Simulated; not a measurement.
# Bi4O8Cl2Eu2, r2SCAN: a self-consistent calculation at fixed positions

Program: an electronic-structure code (development build), plane waves with its own PAW datasets. The cell is a slab in vacuum. It was generated, and needn't be a real material.

## Input

Lengths are in Å, energies in eV and positions fractional. Keys for the starting density, mixing and convergence are left out.

```yaml
crystal:
  lattice:
    - [5.694061, 0.0, 0.0]
    - [0.218023, -8.870232, 0.0]
    - [0.0, 0.0, 15.545409]
  atoms:
    - { symbol: Bi, position: [0.127351, 0.716288, 0.132799] }
    - { symbol: Bi, position: [0.619249, 0.712458, 0.316387] }
    - { symbol: Bi, position: [0.139189, 0.276094, 0.134683] }
    - { symbol: Bi, position: [0.62899, 0.277011, 0.321338] }
    - { symbol: O, position: [0.371055, 0.844653, 0.046162] }
    - { symbol: O, position: [0.870949, 0.839224, 0.229141] }
    - { symbol: O, position: [0.886571, 0.839144, 0.046719] }
    - { symbol: O, position: [0.393106, 0.843048, 0.231151] }
    - { symbol: O, position: [0.366106, 0.149545, 0.047051] }
    - { symbol: O, position: [0.879007, 0.147336, 0.220362] }
    - { symbol: O, position: [0.859508, 0.150532, 0.047748] }
    - { symbol: O, position: [0.367399, 0.161535, 0.224544] }
    - { symbol: Cl, position: [0.625498, 0.495909, 0.137534] }
    - { symbol: Cl, position: [0.123977, 0.496786, 0.323827] }
    - { symbol: Eu, position: [0.629764, 0.00569, 0.134863] }
    - { symbol: Eu, position: [0.119751, 0.000677, 0.3159] }
kpoints:
  mp_grid: { grid: [3, 2, 1], shift: [0.5, 0.5, 0.0] }
magnetization:
  spin_polarized: false
scf:
  occupations: { method: fermi_dirac, width: 0.0408 }
hamiltonian:
  pseudopotentials: { kind: paw }
  xc: r2scan
basis:
  ecutwfc: 500
```

## Result

- Free energy: -73902.3435 eV per cell, -4618.8965 eV per atom (its zero depends on the PAW datasets)
- Energy extrapolated to zero smearing: -73902.2947 eV per cell
- Valence electrons: 156
- k-points at the start of the run: 3
- Spin: not polarised

Electrons near each atom are the smooth valence density's integral over a sphere (radii in Å: Bi 1.40, O 0.95, Cl 1.28, Eu 1.40). The spheres may overlap, only waves up to 11 Å⁻¹ are summed, and the values aren't ionic charges.

| Atom | Electrons |
|---|---|
| Bi 1 | 12.62 |
| Bi 2 | 12.62 |
| Bi 3 | 12.70 |
| Bi 4 | 12.56 |
| O 5 | 5.38 |
| O 6 | 5.63 |
| O 7 | 5.42 |
| O 8 | 5.65 |
| O 9 | 5.45 |
| O 10 | 5.64 |
| O 11 | 5.40 |
| O 12 | 5.67 |
| Cl 13 | 6.13 |
| Cl 14 | 6.15 |
| Eu 15 | 14.64 |
| Eu 16 | 14.66 |

Long-wave Fourier components of the smooth valence density, as the integral over the cell of the density times exp(-iG·r), in electrons:

| h k l | d, Å | Re | Im |
|---|---|---|---|
| 0 0 1 | 15.545 | 39.7 | -117 |
| 0 1 0 | 8.870 | 33.7 | -0.73 |
| 0 0 2 | 7.773 | -39.9 | -30.8 |
| 0 1 1 | 7.704 | 15.7 | -22.5 |
| 0 1 -1 | 7.704 | 17.0 | 22.5 |
| 0 1 2 | 5.846 | -4.91 | -12.5 |
| 0 1 -2 | 5.846 | -3.55 | 12.3 |
| 1 0 0 | 5.692 | -0.65 | 0.09 |
| 1 0 1 | 5.345 | 3.96 | -2.78 |
| 1 0 -1 | 5.345 | 2.37 | -4.94 |
| 0 0 3 | 5.182 | 10.5 | -8.95 |
| 1 1 0 | 4.845 | 0.63 | 1.29 |
| 1 -1 0 | 4.738 | 1.11 | 0.14 |
| 1 1 1 | 4.626 | -9.22 | 7.90 |

This state isn't known to be the ground state. Spin polarisation was switched off, and a magnetic state may lie much lower.
